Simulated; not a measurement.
# Te4Ag2Sb2, a composed functional: a self-consistent calculation at fixed positions

Program: an electronic-structure code (development build), plane waves with its own PAW datasets. The cell is strained, with displaced atoms. It was generated, and needn't be a real material.

## Input

Lengths are in Å, energies in eV and positions fractional. Keys for the starting density, mixing and convergence are left out.

```yaml
crystal:
  lattice:
    - [6.523274, 3.716666, 0.068551]
    - [-2.2035, 3.767025, -0.00479]
    - [-2.129079, 1.28961, 7.056514]
  atoms:
    - { symbol: Te, position: [0.12891, 0.603729, 0.766355] }
    - { symbol: Te, position: [0.618826, 0.154523, 0.735111] }
    - { symbol: Te, position: [0.367962, 0.847917, 0.261411] }
    - { symbol: Te, position: [0.882541, 0.391397, 0.245211] }
    - { symbol: Ag, position: [0.231121, 0.25489, 0.512636] }
    - { symbol: Ag, position: [0.747639, 0.754772, 0.514569] }
    - { symbol: Sb, position: [0.012624, 0.982203, 0.984952] }
    - { symbol: Sb, position: [0.499333, 0.517877, 0.997737] }
kpoints:
  mp_grid: { grid: [3, 4, 3], shift: [0.5, 0.5, 0.5] }
magnetization:
  spin_polarized: false
scf:
  occupations: { method: fermi_dirac }
  lower_state_search: "off"
hamiltonian:
  pseudopotentials: { kind: paw }
  xc:
    exchange: { pbe: { weight: 1.0, kappa: 0.728, mu: 0.1924 } }
    correlation: lda
basis:
  ecutwfc: 420
```

## Result

- Free energy: -56332.3434 eV per cell, -7041.5429 eV per atom (its zero depends on the PAW datasets)
- Energy extrapolated to zero smearing: -56332.3202 eV per cell
- Valence electrons: 132
- k-points at the start of the run: 18
- Spin: not polarised

Electrons near each atom are the smooth valence density's integral over a sphere (radii in Å: Te 1.40, Ag 1.40, Sb 1.40). The spheres may overlap, only waves up to 11 Å⁻¹ are summed, and the values aren't ionic charges.

| Atom | Electrons |
|---|---|
| Te 1 | 14.19 |
| Te 2 | 14.12 |
| Te 3 | 14.10 |
| Te 4 | 14.11 |
| Ag 5 | 17.95 |
| Ag 6 | 17.93 |
| Sb 7 | 13.00 |
| Sb 8 | 12.93 |

Long-wave Fourier components of the smooth valence density, as the integral over the cell of the density times exp(-iG·r), in electrons:

| h k l | d, Å | Re | Im |
|---|---|---|---|
| 1 0 0 | 7.415 | 2.07 | -2.55 |
| 0 0 1 | 7.069 | -8.79 | 4.29 |
| 1 0 -1 | 5.571 | 1.39 | -1.60 |
| 1 0 1 | 4.758 | 0.56 | -2.24 |
| 0 1 0 | 4.172 | -5.09 | 2.04 |
| 0 1 1 | 4.167 | 2.06 | 3.74 |
| 1 -1 -1 | 3.725 | -9.33 | -7.14 |
| 2 0 0 | 3.707 | -7.55 | -5.37 |
| 1 1 0 | 3.692 | -7.12 | -1.61 |
| 1 -1 0 | 3.583 | 5.22 | 2.05 |
| 1 1 1 | 3.547 | 5.18 | -0.79 |
| 0 0 2 | 3.535 | 5.13 | -1.57 |
| 2 0 -1 | 3.518 | 4.33 | 2.76 |
| 1 0 -2 | 3.405 | -3.87 | -2.48 |

This state isn't known to be the ground state.
